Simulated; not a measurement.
# Li4Si2Ba2, PBE: a self-consistent calculation at fixed positions

Program: an electronic-structure code (development build), plane waves with its own PAW datasets. The cell is strained, with displaced atoms. It was generated, and needn't be a real material.

## Input

Lengths are in Å, energies in eV and positions fractional. Keys for the starting density, mixing and convergence are left out.

```yaml
crystal:
  lattice:
    - [4.72686, 0.042087, -0.025663]
    - [0.059934, 6.662258, 0.039616]
    - [-0.033838, 0.036681, 6.046775]
  atoms:
    - { symbol: Li, position: [0.021097, 0.261859, 0.622695] }
    - { symbol: Li, position: [0.036353, 0.802473, 0.613828] }
    - { symbol: Li, position: [0.427456, 0.274394, 0.429198] }
    - { symbol: Li, position: [0.464834, 0.762972, 0.409535] }
    - { symbol: Si, position: [0.949166, 0.49438, 0.309063] }
    - { symbol: Si, position: [0.560072, 0.02356, 0.714501] }
    - { symbol: Ba, position: [0.992973, 0.007337, 0.112626] }
    - { symbol: Ba, position: [0.476741, 0.532517, 0.92153] }
kpoints:
  mp_grid: { grid: [4, 3, 3], shift: [0.0, 0.5, 0.0] }
magnetization:
  spin_polarized: false
scf:
  occupations: { method: fermi_dirac }
  lower_state_search: "off"
hamiltonian:
  pseudopotentials: { kind: paw }
  xc: pbe
basis:
  ecutwfc: 420
```

## Result

- Free energy: -13990.8402 eV per cell, -1748.8550 eV per atom (its zero depends on the PAW datasets)
- Energy extrapolated to zero smearing: -13990.8190 eV per cell
- Valence electrons: 40
- k-points at the start of the run: 19
- Spin: not polarised

Electrons near each atom are the smooth valence density's integral over a sphere (radii in Å: Li 1.40, Si 1.40, Ba 1.40). The spheres may overlap, only waves up to 11 Å⁻¹ are summed, and the values aren't ionic charges.

| Atom | Electrons |
|---|---|
| Li 1 | 2.77 |
| Li 2 | 2.68 |
| Li 3 | 2.78 |
| Li 4 | 2.68 |
| Si 5 | 3.09 |
| Si 6 | 3.13 |
| Ba 7 | 7.40 |
| Ba 8 | 7.39 |

Long-wave Fourier components of the smooth valence density, as the integral over the cell of the density times exp(-iG·r), in electrons:

| h k l | d, Å | Re | Im |
|---|---|---|---|
| 0 1 0 | 6.661 | 0.58 | 0.48 |
| 0 0 1 | 6.046 | 1.95 | -0.18 |
| 1 0 0 | 4.726 | 0.32 | -1.17 |
| 0 1 1 | 4.504 | -0.57 | -0.25 |
| 0 1 -1 | 4.450 | -0.48 | 2.42 |
| 1 1 0 | 3.888 | 6.72 | -0.34 |
| 1 -1 0 | 3.822 | 6.68 | 2.33 |
| 1 0 -1 | 3.744 | -0.59 | 5.17 |
| 1 0 1 | 3.704 | -0.23 | -3.08 |
| 0 2 0 | 3.330 | 3.43 | 0.07 |
| 1 1 -1 | 3.273 | 8.02 | 0.06 |
| 1 1 1 | 3.267 | 6.01 | -0.28 |
| 1 -1 -1 | 3.254 | 7.08 | 2.30 |
| 1 -1 1 | 3.208 | 5.26 | 0.61 |

This state isn't known to be the ground state.
